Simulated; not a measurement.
# CaO6Si2Sn, BLYP: a self-consistent calculation at fixed positions

Program: an electronic-structure code (development build), plane waves with its own PAW datasets. The cell is a known structure type with other elements put in, at an estimated volume. It was generated, and needn't be a real material.

## Input

Lengths are in Å, energies in eV and positions fractional. Keys for the starting density, mixing and convergence are left out.

```yaml
crystal:
  lattice:
    - [2.594331, 4.493512, 0.0]
    - [-2.594331, 4.493512, 0.0]
    - [-2.594331, 1.497834, 5.869489]
  atoms:
    - { symbol: Ca, position: [0.0, 0.0, 0.0] }
    - { symbol: O, position: [0.46, 0.213, 0.738] }
    - { symbol: O, position: [0.327, 0.722, 0.738] }
    - { symbol: O, position: [0.951, 0.589, 0.738] }
    - { symbol: O, position: [0.54, 0.787, 0.262] }
    - { symbol: O, position: [0.673, 0.278, 0.262] }
    - { symbol: O, position: [0.049, 0.411, 0.262] }
    - { symbol: Si, position: [0.262, 0.476, 0.786] }
    - { symbol: Si, position: [0.738, 0.524, 0.214] }
    - { symbol: Sn, position: [0.5, 0.0, 0.5] }
kpoints:
  mp_grid: { grid: [4, 5, 3], shift: [0.5, 0.0, 0.0] }
magnetization:
  spin_polarized: false
scf:
  occupations: { method: fermi_dirac, width: 0.0121 }
  lower_state_search: "off"
hamiltonian:
  pseudopotentials: { kind: paw }
  xc: blyp
basis:
  ecutwfc: 420
```

## Result

- Free energy: -12556.1935 eV per cell, -1255.6193 eV per atom (its zero depends on the PAW datasets)
- Energy extrapolated to zero smearing: -12556.1935 eV per cell
- Valence electrons: 68
- k-points at the start of the run: 30
- Spin: not polarised

Electrons near each atom are the smooth valence density's integral over a sphere (radii in Å: Ca 1.40, O 0.95, Si 1.40, Sn 1.40). The spheres may overlap, only waves up to 11 Å⁻¹ are summed, and the values aren't ionic charges.

| Atom | Electrons |
|---|---|
| Ca 1 | 8.25 |
| O 2 | 6.02 |
| O 3 | 6.02 |
| O 4 | 6.02 |
| O 5 | 6.02 |
| O 6 | 6.02 |
| O 7 | 6.02 |
| Si 8 | 10.00 |
| Si 9 | 10.00 |
| Sn 10 | 12.33 |

Long-wave Fourier components of the smooth valence density, as its integral over the cell times exp(-iG·r), in electrons:

| h k l | d, Å | Re | Im |
|---|---|---|---|
| 0 0 1 | 5.870 | -5.00 | 0.00 |
| 0 1 1 | 4.354 | -8.77 | 0.00 |
| 1 0 0 | 4.354 | -8.77 | 0.00 |
| 1 1 0 | 4.354 | -8.77 | 0.00 |
| 0 1 0 | 4.002 | 4.83 | 0.00 |
| 1 0 -1 | 4.002 | 4.83 | 0.00 |
| 1 1 1 | 4.002 | 4.83 | 0.00 |
| 0 1 2 | 3.145 | 24.6 | 0.00 |
| 1 0 1 | 3.145 | 24.6 | 0.00 |
| 1 1 -1 | 3.145 | 24.6 | 0.00 |
| 0 0 2 | 2.935 | -15.3 | 0.00 |
| 0 1 -1 | 2.772 | 2.31 | 0.00 |
| 1 0 -2 | 2.772 | 2.31 | 0.00 |
| 1 1 2 | 2.772 | 2.31 | 0.00 |

This state isn't known to be the ground state.
